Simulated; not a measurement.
# PrHf7O16, PBE: a self-consistent calculation at fixed positions

Program: an electronic-structure code (development build), plane waves with its own PAW datasets. The cell is a crystal's, with a point defect. It was generated, and needn't be a real material.

## Input

Lengths are in Å, energies in eV and positions fractional. Keys for the starting density, mixing and convergence are left out.

```yaml
crystal:
  lattice:
    - [0.0, 5.05361892, 5.05361892]
    - [5.05361892, 0.0, 5.05361892]
    - [5.05361892, 5.05361892, 0.0]
  atoms:
    - { symbol: Pr, position: [0.0, 0.0, 0.0], spin: 1.0 }
    - { symbol: Hf, position: [0.0, 0.0, 0.5] }
    - { symbol: Hf, position: [0.0, 0.5, 0.0] }
    - { symbol: Hf, position: [0.0, 0.5, 0.5] }
    - { symbol: Hf, position: [0.5, 0.0, 0.0] }
    - { symbol: Hf, position: [0.5, 0.0, 0.5] }
    - { symbol: Hf, position: [0.5, 0.5, 0.0] }
    - { symbol: Hf, position: [0.5, 0.5, 0.5] }
    - { symbol: O, position: [0.125, 0.125, 0.125] }
    - { symbol: O, position: [0.125, 0.125, 0.625] }
    - { symbol: O, position: [0.125, 0.625, 0.125] }
    - { symbol: O, position: [0.125, 0.625, 0.625] }
    - { symbol: O, position: [0.625, 0.125, 0.125] }
    - { symbol: O, position: [0.625, 0.125, 0.625] }
    - { symbol: O, position: [0.625, 0.625, 0.125] }
    - { symbol: O, position: [0.625, 0.625, 0.625] }
    - { symbol: O, position: [0.375, 0.375, 0.375] }
    - { symbol: O, position: [0.375, 0.375, 0.875] }
    - { symbol: O, position: [0.375, 0.875, 0.375] }
    - { symbol: O, position: [0.375, 0.875, 0.875] }
    - { symbol: O, position: [0.875, 0.375, 0.375] }
    - { symbol: O, position: [0.875, 0.375, 0.875] }
    - { symbol: O, position: [0.875, 0.875, 0.375] }
    - { symbol: O, position: [0.875, 0.875, 0.875] }
kpoints:
  mp_grid: { grid: [3, 3, 3], shift: [0.0, 0.0, 0.0] }
magnetization:
  spin_polarized: true
scf:
  occupations: { method: fermi_dirac, width: 0.0132 }
hamiltonian:
  pseudopotentials: { kind: paw }
  xc: pbe
basis:
  ecutwfc: 420
```

## Result

- Free energy: -126102.4653 eV per cell, -5254.2694 eV per atom (its zero depends on the PAW datasets)
- Energy extrapolated to zero smearing: -126102.4653 eV per cell
- Valence electrons: 291
- k-points at the start of the run: 14 (the crystal's symmetry wasn't imposed)
- Spin: collinear

Electrons near each atom are the smooth valence density's integral over a sphere (radii in Å: Pr 1.40, Hf 1.40, O 0.95). The spheres may overlap, only waves up to 11 Å⁻¹ are summed, and the values aren't ionic charges. The spin moments are the program's own, from other spheres that don't overlap.

| Atom | Electrons | Spin moment, μB |
|---|---|---|
| Pr 1 | 11.08 | 1.00 |
| Hf 2 | 24.19 | 0.00 |
| Hf 3 | 24.19 | 0.00 |
| Hf 4 | 24.19 | 0.00 |
| Hf 5 | 24.19 | 0.00 |
| Hf 6 | 24.19 | 0.00 |
| Hf 7 | 24.19 | 0.00 |
| Hf 8 | 24.18 | 0.00 |
| O 9 | 5.83 | -0.01 |
| O 10 | 5.83 | -0.01 |
| O 11 | 5.83 | -0.01 |
| O 12 | 5.83 | 0.00 |
| O 13 | 5.83 | -0.01 |
| O 14 | 5.83 | 0.00 |
| O 15 | 5.83 | 0.00 |
| O 16 | 5.83 | 0.00 |
| O 17 | 5.83 | 0.00 |
| O 18 | 5.83 | 0.00 |
| O 19 | 5.83 | 0.00 |
| O 20 | 5.83 | -0.01 |
| O 21 | 5.83 | 0.00 |
| O 22 | 5.83 | -0.01 |
| O 23 | 5.83 | -0.01 |
| O 24 | 5.83 | -0.01 |

Long-wave Fourier components of the smooth valence density, as its integral over the cell times exp(-iG·r), in electrons:

| h k l | d, Å | Re | Im |
|---|---|---|---|
| 0 0 1 | 5.835 | -12.7 | 0.00 |
| 0 1 0 | 5.835 | -12.7 | 0.00 |
| 1 0 0 | 5.835 | -12.7 | 0.00 |
| 1 1 1 | 5.835 | -12.7 | 0.00 |
| 0 1 1 | 5.054 | -12.6 | 0.00 |
| 1 0 1 | 5.054 | -12.6 | 0.00 |
| 1 1 0 | 5.054 | -12.6 | 0.00 |
| 0 1 -1 | 3.573 | -12.1 | 0.00 |
| 1 0 -1 | 3.573 | -12.1 | 0.00 |
| 1 1 2 | 3.573 | -12.1 | 0.00 |
| 1 2 1 | 3.573 | -12.1 | 0.00 |
| 1 -1 0 | 3.573 | -12.1 | 0.00 |
| 2 1 1 | 3.573 | -12.1 | 0.00 |
| 0 2 1 | 3.047 | -11.7 | 0.00 |

This state isn't known to be the ground state. An open f shell has many self-consistent states, and a run often ends in a higher one.
